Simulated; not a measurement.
# Zr5Al2Fe, revPBE: a self-consistent calculation at fixed positions

Program: an electronic-structure code (development build), plane waves with its own PAW datasets. The cell is a crystal's, with a point defect. It was generated, and needn't be a real material.

## Input

Lengths are in Å, energies in eV and positions fractional. Keys for the starting density, mixing and convergence are left out.

```yaml
crystal:
  lattice:
    - [8.040719, 0.014168, -0.088705]
    - [-4.008089, 6.872263, -0.042933]
    - [-0.037633, -0.042759, 3.349042]
  atoms:
    - { symbol: Zr, position: [0.253872, 0.984294, 0.487944] }
    - { symbol: Zr, position: [0.733085, 0.748947, 0.48228] }
    - { symbol: Zr, position: [0.007666, 0.250074, 0.471315] }
    - { symbol: Al, position: [0.351245, 0.670758, 0.481541] }
    - { symbol: Al, position: [0.649032, 0.33185, 0.480727] }
    - { symbol: Fe, position: [0.015006, 0.009864, 0.043547] }
    - { symbol: Zr, position: [0.610437, 0.020209, 0.012451] }
    - { symbol: Zr, position: [0.00309, 0.594028, 0.97543] }
kpoints:
  mp_grid: { grid: [3, 3, 5], shift: [0.0, 0.0, 0.5] }
magnetization:
  spin_polarized: false
scf:
  occupations: { method: fermi_dirac, width: 0.1357 }
  lower_state_search: "off"
hamiltonian:
  pseudopotentials: { kind: paw }
  xc: revpbe
basis:
  ecutwfc: 420
```

## Result

- Free energy: -26506.4176 eV per cell, -3313.3022 eV per atom (its zero depends on the PAW datasets)
- Energy extrapolated to zero smearing: -26506.1292 eV per cell
- Valence electrons: 82
- k-points at the start of the run: 23
- Spin: not polarised

Electrons near each atom are the smooth valence density's integral over a sphere (radii in Å: Zr 1.40, Al 1.40, Fe 1.40). The spheres may overlap, only waves up to 11 Å⁻¹ are summed, and the values aren't ionic charges.

| Atom | Electrons |
|---|---|
| Zr 1 | 10.08 |
| Zr 2 | 9.97 |
| Zr 3 | 10.09 |
| Al 4 | 2.04 |
| Al 5 | 2.03 |
| Fe 6 | 15.94 |
| Zr 7 | 10.02 |
| Zr 8 | 9.94 |

Long-wave Fourier components of the smooth valence density, as its integral over the cell times exp(-iG·r), in electrons:

| h k l | d, Å | Re | Im |
|---|---|---|---|
| 1 0 0 | 6.950 | 23.6 | 4.45 |
| 1 -1 0 | 6.931 | 5.15 | 0.56 |
| 0 1 0 | 6.878 | 24.6 | 4.52 |
| 2 -1 0 | 4.020 | 2.58 | 3.26 |
| 1 1 0 | 3.988 | -3.79 | -8.20 |
| 1 -2 0 | 3.978 | 2.80 | -3.95 |
| 2 0 0 | 3.475 | 13.1 | -11.1 |
| 2 -2 0 | 3.466 | 10.2 | 2.93 |
| 0 2 0 | 3.439 | 13.6 | -8.20 |
| 0 0 1 | 3.348 | 3.62 | -5.48 |
| 1 0 -1 | 3.054 | 7.68 | 5.71 |
| 0 1 -1 | 3.041 | 7.77 | 5.85 |
| 1 -1 -1 | 3.022 | -4.84 | 3.22 |
| 1 -1 1 | 3.007 | -2.18 | -4.97 |

This state isn't known to be the ground state.
